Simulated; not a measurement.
# La3In, r2SCAN: a self-consistent calculation at fixed positions

Program: an electronic-structure code (development build), plane waves with its own PAW datasets. The cell matches entry 1538091 of the Crystallography Open Database, at 0.969 times its volume per atom.

## Input

Lengths are in Å, energies in eV and positions fractional. Keys for the starting density, mixing and convergence are left out.

```yaml
crystal:
  lattice:
    - [5.055995, 0.0, 0.0]
    - [0.0, 5.055995, 0.0]
    - [0.0, 0.0, 5.055995]
  atoms:
    - { symbol: La, position: [0.0, 0.5, 0.5] }
    - { symbol: La, position: [0.5, 0.0, 0.5] }
    - { symbol: La, position: [0.5, 0.5, 0.0] }
    - { symbol: In, position: [0.0, 0.0, 0.0] }
kpoints:
  mp_grid: { grid: [4, 4, 4], shift: [0.5, 0.5, 0.5] }
magnetization:
  spin_polarized: false
scf:
  occupations: { method: fermi_dirac, width: 0.0283 }
  lower_state_search: "off"
hamiltonian:
  pseudopotentials: { kind: paw }
  xc: r2scan
basis:
  ecutwfc: 500
```

## Result

- Free energy: -24407.4163 eV per cell, -6101.8541 eV per atom (its zero depends on the PAW datasets)
- Energy extrapolated to zero smearing: -24407.4044 eV per cell
- Valence electrons: 46
- k-points at the start of the run: 4
- Spin: not polarised

Electrons near each atom are the smooth valence density's integral over a sphere (radii in Å: La 1.40, In 1.40). The spheres may overlap, only waves up to 11 Å⁻¹ are summed, and the values aren't ionic charges.

| Atom | Electrons |
|---|---|
| La 1 | 8.28 |
| La 2 | 8.28 |
| La 3 | 8.28 |
| In 4 | 11.51 |

Long-wave Fourier components of the smooth valence density, as its integral over the cell times exp(-iG·r), in electrons:

| h k l | d, Å | Re | Im |
|---|---|---|---|
| 0 0 1 | 5.056 | 3.19 | 0.00 |
| 0 1 0 | 5.056 | 3.19 | 0.00 |
| 1 0 0 | 5.056 | 3.19 | 0.00 |
| 0 1 1 | 3.575 | 3.68 | 0.00 |
| 0 1 -1 | 3.575 | 3.68 | 0.00 |
| 1 0 1 | 3.575 | 3.68 | 0.00 |
| 1 0 -1 | 3.575 | 3.68 | 0.00 |
| 1 1 0 | 3.575 | 3.68 | 0.00 |
| 1 -1 0 | 3.575 | 3.68 | 0.00 |
| 1 1 1 | 2.919 | 18.6 | 0.00 |
| 1 1 -1 | 2.919 | 18.6 | 0.00 |
| 1 -1 1 | 2.919 | 18.6 | 0.00 |
| 1 -1 -1 | 2.919 | 18.6 | 0.00 |
| 0 0 2 | 2.528 | 14.7 | 0.00 |

This state isn't known to be the ground state.
